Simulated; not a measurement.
# Re2O6Sr2, LDA: a self-consistent calculation at fixed positions

Program: an electronic-structure code (development build), plane waves with its own PAW datasets. The cell is a known structure type with other elements put in, at an estimated volume. It was generated, and needn't be a real material.

## Input

Lengths are in Å, energies in eV and positions fractional. Keys for the starting density, mixing and convergence are left out.

```yaml
crystal:
  lattice:
    - [4.04520618, 0.0, 0.0]
    - [0.0, 4.04520618, 0.0]
    - [0.0, 0.0, 8.09041236]
  atoms:
    - { symbol: Re, position: [0.0, 0.0, 0.0], spin: 3.0 }
    - { symbol: Re, position: [0.0, 0.0, 0.5], spin: 3.0 }
    - { symbol: O, position: [0.5, 0.0, 0.0] }
    - { symbol: O, position: [0.5, 0.0, 0.5] }
    - { symbol: O, position: [0.0, 0.5, 0.0] }
    - { symbol: O, position: [0.0, 0.5, 0.5] }
    - { symbol: O, position: [0.0, 0.0, 0.25] }
    - { symbol: O, position: [0.0, 0.0, 0.75] }
    - { symbol: Sr, position: [0.5, 0.5, 0.25] }
    - { symbol: Sr, position: [0.5, 0.5, 0.75] }
kpoints:
  mp_grid: { grid: [5, 5, 3], shift: [0.0, 0.0, 0.5] }
magnetization:
  spin_polarized: true
scf:
  occupations: { method: fermi_dirac, width: 0.0158 }
hamiltonian:
  pseudopotentials: { kind: paw }
  xc: lda
basis:
  ecutwfc: 420
```

## Result

- Free energy: -31441.1957 eV per cell, -3144.1196 eV per atom (its zero depends on the PAW datasets)
- Energy extrapolated to zero smearing: -31441.1940 eV per cell
- Valence electrons: 86
- k-points at the start of the run: 12
- Spin: collinear
- Total spin moment of the cell: about 1.4 μB

Electrons near each atom are the smooth valence density's integral over a sphere (radii in Å: Re 1.40, O 0.95, Sr 1.40). The spheres may overlap, only waves up to 11 Å⁻¹ are summed, and the values aren't ionic charges. The spin moments are the program's own, from other spheres that don't overlap.

| Atom | Electrons | Spin moment, μB |
|---|---|---|
| Re 1 | 14.09 | 0.30 |
| Re 2 | 14.09 | 0.30 |
| O 3 | 5.69 | 0.07 |
| O 4 | 5.69 | 0.07 |
| O 5 | 5.69 | 0.07 |
| O 6 | 5.69 | 0.07 |
| O 7 | 5.69 | 0.04 |
| O 8 | 5.69 | 0.04 |
| Sr 9 | 7.99 | 0.00 |
| Sr 10 | 7.99 | 0.00 |

Long-wave Fourier components of the smooth valence density, as its integral over the cell times exp(-iG·r), in electrons:

| h k l | d, Å | Re | Im |
|---|---|---|---|
| 0 0 2 | 4.045 | 18.7 | 0.00 |
| 0 1 0 | 4.045 | 18.7 | 0.00 |
| 1 0 0 | 4.045 | 18.7 | 0.00 |
| 0 1 2 | 2.860 | 15.4 | 0.00 |
| 0 1 -2 | 2.860 | 15.4 | 0.00 |
| 1 0 2 | 2.860 | 15.4 | 0.00 |
| 1 0 -2 | 2.860 | 15.4 | 0.00 |
| 1 1 0 | 2.860 | 15.4 | 0.00 |
| 1 -1 0 | 2.860 | 15.4 | 0.00 |
| 1 1 2 | 2.336 | -16.2 | 0.00 |
| 1 1 -2 | 2.336 | -16.2 | 0.00 |
| 1 -1 2 | 2.336 | -16.2 | 0.00 |
| 1 -1 -2 | 2.336 | -16.2 | 0.00 |
| 0 0 4 | 2.023 | 32.1 | 0.00 |

This state isn't known to be the ground state.
